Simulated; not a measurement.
# ReCl4Fe2, PBEsol: a self-consistent calculation at fixed positions

Program: an electronic-structure code (development build), plane waves with its own PAW datasets. The cell is a known structure type with other elements put in, at an estimated volume. It was generated, and needn't be a real material.

## Input

Lengths are in Å, energies in eV and positions fractional. Keys for the starting density, mixing and convergence are left out.

```yaml
crystal:
  lattice:
    - [6.33344752, 0.0, 0.0]
    - [0.0, 6.33344752, 0.0]
    - [0.0, 0.0, 3.72455566]
  atoms:
    - { symbol: Re, position: [0.5, 0.5, 0.5] }
    - { symbol: Cl, position: [0.737, 0.263, 0.5] }
    - { symbol: Cl, position: [0.737, 0.737, 0.5] }
    - { symbol: Cl, position: [0.263, 0.737, 0.5] }
    - { symbol: Cl, position: [0.263, 0.263, 0.5] }
    - { symbol: Fe, position: [0.0, 0.5, 0.0] }
    - { symbol: Fe, position: [0.5, 0.0, 0.0] }
kpoints:
  mp_grid: { grid: [3, 3, 5], shift: [0.0, 0.0, 0.0] }
magnetization:
  spin_polarized: false
scf:
  occupations: { method: cold, width: 0.037 }
  lower_state_search: "off"
hamiltonian:
  pseudopotentials: { kind: paw }
  xc: pbesol
basis:
  ecutwfc: 420
```

## Result

- Free energy: -23869.0603 eV per cell, -3409.8658 eV per atom (its zero depends on the PAW datasets)
- Energy extrapolated to zero smearing: -23869.0606 eV per cell
- Valence electrons: 75
- k-points at the start of the run: 9
- Spin: not polarised

Electrons near each atom are the smooth valence density's integral over a sphere (radii in Å: Re 1.40, Cl 1.28, Fe 1.40). The spheres may overlap, only waves up to 11 Å⁻¹ are summed, and the values aren't ionic charges.

| Atom | Electrons |
|---|---|
| Re 1 | 14.49 |
| Cl 2 | 6.40 |
| Cl 3 | 6.40 |
| Cl 4 | 6.40 |
| Cl 5 | 6.40 |
| Fe 6 | 14.88 |
| Fe 7 | 14.88 |

Long-wave Fourier components of the smooth valence density, as its integral over the cell times exp(-iG·r), in electrons:

| h k l | d, Å | Re | Im |
|---|---|---|---|
| 0 1 0 | 6.333 | -14.8 | 0.00 |
| 1 0 0 | 6.333 | -14.8 | 0.00 |
| 1 1 0 | 4.478 | -15.6 | 0.00 |
| 1 -1 0 | 4.478 | -15.6 | 0.00 |
| 0 0 1 | 3.725 | -2.28 | 0.00 |
| 0 1 1 | 3.211 | 10.0 | 0.00 |
| 0 1 -1 | 3.211 | 10.0 | 0.00 |
| 1 0 1 | 3.211 | 10.0 | 0.00 |
| 1 0 -1 | 3.211 | 10.0 | 0.00 |
| 0 2 0 | 3.167 | 17.6 | 0.00 |
| 2 0 0 | 3.167 | 17.6 | 0.00 |
| 1 1 1 | 2.864 | -30.1 | 0.00 |
| 1 1 -1 | 2.864 | -30.1 | 0.00 |
| 1 -1 1 | 2.864 | -30.1 | 0.00 |

This state isn't known to be the ground state.
